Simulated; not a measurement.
# PY, PBE: a self-consistent calculation at fixed positions

Program: an electronic-structure code (development build), plane waves with its own PAW datasets. The cell is strained, with displaced atoms. It was generated, and needn't be a real material.

## Input

Lengths are in Å, energies in eV and positions fractional. Keys for the starting density, mixing and convergence are left out.

```yaml
crystal:
  lattice:
    - [-0.014918, 2.995757, 2.889531]
    - [2.827686, 0.070893, 2.80372]
    - [2.84232, 2.92458, 0.056259]
  atoms:
    - { symbol: P, position: [0.916968, 0.098327, 0.973811] }
    - { symbol: "Y", position: [0.52084, 0.478187, 0.472225] }
kpoints:
  mp_grid: { grid: [5, 6, 6], shift: [0.0, 0.0, 0.5] }
magnetization:
  spin_polarized: false
scf:
  occupations: { method: fermi_dirac }
  lower_state_search: "off"
hamiltonian:
  pseudopotentials: { kind: paw }
  xc: pbe
basis:
  ecutwfc: 420
```

## Result

- Free energy: -4607.1962 eV per cell, -2303.5981 eV per atom (its zero depends on the PAW datasets)
- Energy extrapolated to zero smearing: -4607.1960 eV per cell
- Valence electrons: 16
- k-points at the start of the run: 90
- Spin: not polarised

Electrons near each atom are the smooth valence density's integral over a sphere (radii in Å: P 1.39, Y 1.40). The spheres may overlap, only waves up to 11 Å⁻¹ are summed, and the values aren't ionic charges.

| Atom | Electrons |
|---|---|
| P 1 | 4.68 |
| Y 2 | 8.94 |

Long-wave Fourier components of the smooth valence density, as its integral over the cell times exp(-iG·r), in electrons:

| h k l | d, Å | Re | Im |
|---|---|---|---|
| 1 0 0 | 3.369 | -3.85 | 1.99 |
| 1 1 1 | 3.345 | -3.47 | -0.90 |
| 0 0 1 | 3.260 | -3.47 | -0.64 |
| 0 1 0 | 3.237 | -3.89 | -2.09 |
| 1 0 1 | 2.922 | 6.42 | 1.36 |
| 0 1 1 | 2.842 | 6.08 | 0.74 |
| 1 1 0 | 2.816 | 6.46 | -0.13 |
| 2 1 1 | 2.080 | 3.40 | 0.38 |
| 1 1 2 | 2.038 | 3.06 | 1.07 |
| 1 -1 0 | 2.037 | 2.98 | -0.45 |
| 1 0 -1 | 2.011 | 3.00 | -0.74 |
| 1 2 1 | 1.990 | 2.89 | 0.72 |
| 0 1 -1 | 1.979 | 2.98 | -0.30 |
| 2 0 1 | 1.778 | -2.25 | 0.19 |

This state isn't known to be the ground state.
